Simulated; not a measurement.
# AuF5Ti, BLYP with spin-orbit coupling: a self-consistent calculation at fixed positions

Program: an electronic-structure code (development build), plane waves with its own PAW datasets. The cell is a known structure type with other elements put in, at an estimated volume. It was generated, and needn't be a real material.

## Input

Lengths are in Å, energies in eV and positions fractional. Keys for the starting density, mixing and convergence are left out.

```yaml
crystal:
  lattice:
    - [5.53366, 0.0, 0.0]
    - [0.032136, 4.976796, 0.0]
    - [-0.564961, -1.116788, 3.487665]
  atoms:
    - { symbol: Au, position: [0.0, 0.0, 0.0] }
    - { symbol: F, position: [0.1389, 0.2717, 0.8031] }
    - { symbol: F, position: [0.8611, 0.7283, 0.1969] }
    - { symbol: F, position: [0.5, 0.5, 0.5] }
    - { symbol: F, position: [0.686, 0.1416, 0.8871] }
    - { symbol: F, position: [0.314, 0.8584, 0.1129] }
    - { symbol: Ti, position: [0.5, 0.5, 0.0], spin: 1, spin_axis: [-0.15247, -0.30139, 0.94123] }
kpoints:
  mp_grid: { grid: [4, 4, 5], shift: [0.5, 0.0, 0.0] }
magnetization:
  noncollinear: true
  spin_orbit: true
scf:
  occupations: { method: fermi_dirac }
hamiltonian:
  pseudopotentials: { kind: paw_fr }
  xc: blyp
basis:
  ecutwfc: 420
```

## Result

- Free energy: -19774.4938 eV per cell, -2824.9277 eV per atom (its zero depends on the PAW datasets)
- Energy extrapolated to zero smearing: -19774.4238 eV per cell
- Valence electrons: 66
- k-points at the start of the run: 40
- Spin: spinor wavefunctions
- Total spin moment of the cell: about (0.1, -0.6, 0.4) μB

Electrons near each atom are the smooth valence density's integral over a sphere (radii in Å: Au 1.40, F 0.96, Ti 1.40). The spheres may overlap, only waves up to 11 Å⁻¹ are summed, and the values aren't ionic charges. The spin moments are the program's own, under a smooth weight round each atom that overlaps its neighbours', so an atom can show some of a neighbour's spin and they needn't add up to the total.

| Atom | Electrons | Spin moment (x, y, z), μB |
|---|---|---|
| Au 1 | 18.43 | 0.01, 0.14, -0.07 |
| F 2 | 6.74 | 0.01, 0.01, 0.00 |
| F 3 | 6.74 | 0.01, 0.01, 0.00 |
| F 4 | 6.82 | 0.02, -0.10, 0.06 |
| F 5 | 6.78 | 0.01, -0.01, 0.01 |
| F 6 | 6.78 | 0.01, -0.01, 0.01 |
| Ti 7 | 11.51 | 0.12, -0.70, 0.40 |

Long-wave Fourier components of the smooth valence density, as its integral over the cell times exp(-iG·r), in electrons:

| h k l | d, Å | Re | Im |
|---|---|---|---|
| 1 0 0 | 5.464 | 3.03 | 0.00 |
| 0 1 0 | 4.740 | 5.88 | 0.00 |
| 1 -1 0 | 3.657 | 24.0 | 0.00 |
| 1 1 0 | 3.508 | 22.4 | 0.00 |
| 0 0 1 | 3.488 | 27.7 | 0.00 |
| 0 1 -1 | 3.337 | -1.02 | 0.00 |
| 1 0 -1 | 3.176 | 7.78 | 0.00 |
| 1 1 -1 | 3.015 | 15.1 | 0.00 |
| 1 0 1 | 2.749 | 9.49 | 0.00 |
| 2 0 0 | 2.732 | 13.7 | 0.00 |
| 1 -1 1 | 2.705 | -2.16 | 0.00 |
| 0 1 1 | 2.472 | 26.1 | 0.00 |
| 2 -1 0 | 2.411 | 9.33 | 0.00 |
| 1 -1 -1 | 2.375 | 13.6 | 0.00 |

This state isn't known to be the ground state.
